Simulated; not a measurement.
# PtK2Br6, r2SCAN: a self-consistent calculation at fixed positions

Program: an electronic-structure code (development build), plane waves with its own PAW datasets. The cell is strained, with displaced atoms. It was generated, and needn't be a real material.

## Input

Lengths are in Å, energies in eV and positions fractional. Keys for the starting density, mixing and convergence are left out.

```yaml
crystal:
  lattice:
    - [-0.015922, 5.170403, 5.012103]
    - [5.158283, -0.032725, 5.028906]
    - [5.308249, 5.337173, -0.182691]
  atoms:
    - { symbol: Pt, position: [0.022941, 0.966855, 0.019599] }
    - { symbol: K, position: [0.261757, 0.265161, 0.239] }
    - { symbol: K, position: [0.71722, 0.727486, 0.767164] }
    - { symbol: Br, position: [0.780011, 0.257477, 0.210845] }
    - { symbol: Br, position: [0.222292, 0.771543, 0.250946] }
    - { symbol: Br, position: [0.254826, 0.716915, 0.73183] }
    - { symbol: Br, position: [0.743304, 0.224722, 0.798716] }
    - { symbol: Br, position: [0.23718, 0.244313, 0.775591] }
    - { symbol: Br, position: [0.782016, 0.742988, 0.228094] }
kpoints:
  mp_grid: { grid: [3, 3, 3], shift: [0.0, 0.5, 0.5] }
magnetization:
  spin_polarized: false
scf:
  occupations: { method: fermi_dirac }
  lower_state_search: "off"
hamiltonian:
  pseudopotentials: { kind: paw }
  xc: r2scan
basis:
  ecutwfc: 500
```

## Result

- Free energy: -32388.1433 eV per cell, -3598.6826 eV per atom (its zero depends on the PAW datasets)
- Energy extrapolated to zero smearing: -32388.1375 eV per cell
- Valence electrons: 78
- k-points at the start of the run: 14
- Spin: not polarised

Electrons near each atom are the smooth valence density's integral over a sphere (radii in Å: Pt 1.40, K 1.40, Br 1.40). The spheres may overlap, only waves up to 11 Å⁻¹ are summed, and the values aren't ionic charges.

| Atom | Electrons |
|---|---|
| Pt 1 | 17.02 |
| K 2 | 7.79 |
| K 3 | 7.79 |
| Br 4 | 6.04 |
| Br 5 | 6.26 |
| Br 6 | 6.00 |
| Br 7 | 6.06 |
| Br 8 | 6.09 |
| Br 9 | 6.18 |

Long-wave Fourier components of the smooth valence density, as the integral over the cell of the density times exp(-iG·r), in electrons:

| h k l | d, Å | Re | Im |
|---|---|---|---|
| 0 0 1 | 6.204 | 21.1 | -1.97 |
| 0 1 0 | 5.972 | 13.6 | 3.02 |
| 1 0 0 | 5.947 | 16.5 | -2.47 |
| 1 1 1 | 5.918 | 17.0 | -0.90 |
| 1 0 1 | 5.266 | 11.0 | -4.14 |
| 0 1 1 | 5.238 | 11.4 | -2.72 |
| 1 1 0 | 5.107 | 11.3 | 0.90 |
| 1 1 2 | 3.760 | 16.9 | -3.18 |
| 0 1 -1 | 3.737 | 15.8 | 2.20 |
| 1 0 -1 | 3.715 | 16.5 | 5.34 |
| 1 -1 0 | 3.669 | 15.7 | -3.89 |
| 1 2 1 | 3.601 | 15.9 | 0.94 |
| 2 1 1 | 3.599 | 15.2 | -0.56 |
| 1 0 2 | 3.231 | 9.19 | -3.81 |

This state isn't known to be the ground state.
